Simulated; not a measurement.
# Sn4Te4, PBEsol with spin-orbit coupling: a self-consistent calculation at fixed positions

Program: an electronic-structure code (development build), plane waves with its own PAW datasets. The cell is strained, with displaced atoms. It was generated, and needn't be a real material.

## Input

Lengths are in Å, energies in eV and positions fractional. Keys for the starting density, mixing and convergence are left out.

```yaml
crystal:
  lattice:
    - [-3.115564, 0.026177, 3.110672]
    - [3.140493, -6.293855, 3.083247]
    - [3.064405, 6.270121, 3.111867]
  atoms:
    - { symbol: Sn, position: [0.065638, 0.971763, 0.983598] }
    - { symbol: Sn, position: [0.967104, 0.498506, 0.446114] }
    - { symbol: Sn, position: [0.520543, 0.015538, 0.503055] }
    - { symbol: Sn, position: [0.478053, 0.513328, 0.003383] }
    - { symbol: Te, position: [0.99335, 0.262777, 0.75418] }
    - { symbol: Te, position: [0.987993, 0.710923, 0.225406] }
    - { symbol: Te, position: [0.471012, 0.246547, 0.263722] }
    - { symbol: Te, position: [0.518767, 0.749838, 0.743557] }
kpoints:
  mp_grid: { grid: [4, 3, 3], shift: [0.0, 0.5, 0.0] }
magnetization:
  noncollinear: true
  spin_orbit: true
scf:
  occupations: { method: gaussian, width: 0.2173 }
hamiltonian:
  pseudopotentials: { kind: paw_fr }
  xc: pbesol
basis:
  ecutwfc: 420
```

## Result

- Free energy: -51425.5132 eV per cell, -6428.1892 eV per atom (its zero depends on the PAW datasets)
- Energy extrapolated to zero smearing: -51425.5102 eV per cell
- Valence electrons: 120
- k-points at the start of the run: 19
- Spin: spinor wavefunctions, with every site's spin moment under 0.01 μB

Electrons near each atom are the smooth valence density's integral over a sphere (radii in Å: Sn 1.40, Te 1.40). The spheres may overlap, only waves up to 11 Å⁻¹ are summed, and the values aren't ionic charges.

| Atom | Electrons |
|---|---|
| Sn 1 | 12.12 |
| Sn 2 | 12.21 |
| Sn 3 | 12.09 |
| Sn 4 | 12.18 |
| Te 5 | 14.08 |
| Te 6 | 14.22 |
| Te 7 | 14.15 |
| Te 8 | 14.12 |

Long-wave Fourier components of the smooth valence density, as its integral over the cell times exp(-iG·r), in electrons:

| h k l | d, Å | Re | Im |
|---|---|---|---|
| 0 1 0 | 7.208 | -4.56 | 1.48 |
| 0 0 1 | 7.172 | 1.40 | -2.60 |
| 0 1 -1 | 6.282 | -0.61 | -0.86 |
| 1 0 0 | 4.402 | -0.64 | -1.48 |
| 0 1 1 | 4.384 | -1.87 | 12.4 |
| 0 2 -1 | 3.787 | 7.28 | 6.27 |
| 0 1 -2 | 3.771 | -1.40 | 5.28 |
| 1 -1 0 | 3.771 | -1.81 | -4.62 |
| 1 0 1 | 3.761 | 1.31 | -10.1 |
| 1 1 0 | 3.744 | -7.27 | -2.30 |
| 1 0 -1 | 3.743 | 5.20 | -5.69 |
| 1 -1 1 | 3.625 | -8.52 | 0.97 |
| 0 2 0 | 3.604 | -5.49 | -3.79 |
| 0 0 2 | 3.586 | -7.54 | 5.21 |

This state isn't known to be the ground state.
